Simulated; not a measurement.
# Ni2SmP2, PBE: a self-consistent calculation at fixed positions

Program: an electronic-structure code (development build), plane waves with its own PAW datasets. The cell matches entry 1538582 of the Crystallography Open Database, at 0.977 times its volume per atom.

## Input

Lengths are in Å, energies in eV and positions fractional. Keys for the starting density, mixing and convergence are left out.

```yaml
crystal:
  lattice:
    - [0.0, 3.888801, 0.0]
    - [3.888801, 0.0, 0.0]
    - [1.944401, 1.944401, -4.665272]
  atoms:
    - { symbol: Ni, position: [0.75, 0.25, 0.5] }
    - { symbol: Ni, position: [0.25, 0.75, 0.5] }
    - { symbol: Sm, position: [0.0, 0.0, 0.0] }
    - { symbol: P, position: [0.375, 0.375, 0.25] }
    - { symbol: P, position: [0.625, 0.625, 0.75] }
kpoints:
  mp_grid: { grid: [5, 5, 4], shift: [0.0, 0.0, 0.0] }
magnetization:
  spin_polarized: false
scf:
  occupations: { method: fermi_dirac }
  lower_state_search: "off"
hamiltonian:
  pseudopotentials: { kind: paw }
  xc: pbe
basis:
  ecutwfc: 420
```

## Result

- Free energy: -21436.0669 eV per cell, -4287.2134 eV per atom (its zero depends on the PAW datasets)
- Energy extrapolated to zero smearing: -21435.6868 eV per cell
- Valence electrons: 62
- k-points at the start of the run: 33
- Spin: not polarised

Electrons near each atom are the smooth valence density's integral over a sphere (radii in Å: Ni 1.38, Sm 1.40, P 1.39). The spheres may overlap, only waves up to 11 Å⁻¹ are summed, and the values aren't ionic charges.

| Atom | Electrons |
|---|---|
| Ni 1 | 18.22 |
| Ni 2 | 18.22 |
| Sm 3 | 13.85 |
| P 4 | 5.05 |
| P 5 | 5.05 |

Long-wave Fourier components of the smooth valence density, as its integral over the cell times exp(-iG·r), in electrons:

| h k l | d, Å | Re | Im |
|---|---|---|---|
| 0 0 1 | 4.665 | -19.7 | 0.00 |
| 0 1 0 | 3.590 | 6.70 | 0.00 |
| 1 0 0 | 3.590 | 6.70 | 0.00 |
| 0 1 1 | 3.590 | 6.70 | 0.00 |
| 1 0 1 | 3.590 | 6.70 | 0.00 |
| 1 1 1 | 2.750 | -15.4 | 0.00 |
| 1 -1 0 | 2.750 | -15.4 | 0.00 |
| 0 1 2 | 2.429 | 8.17 | 0.00 |
| 0 1 -1 | 2.429 | 8.17 | 0.00 |
| 1 0 2 | 2.429 | 8.17 | 0.00 |
| 1 0 -1 | 2.429 | 8.17 | 0.00 |
| 1 1 0 | 2.369 | 30.4 | 0.00 |
| 1 -1 1 | 2.369 | 30.4 | 0.00 |
| 1 1 2 | 2.369 | 30.4 | 0.00 |

This state isn't known to be the ground state.
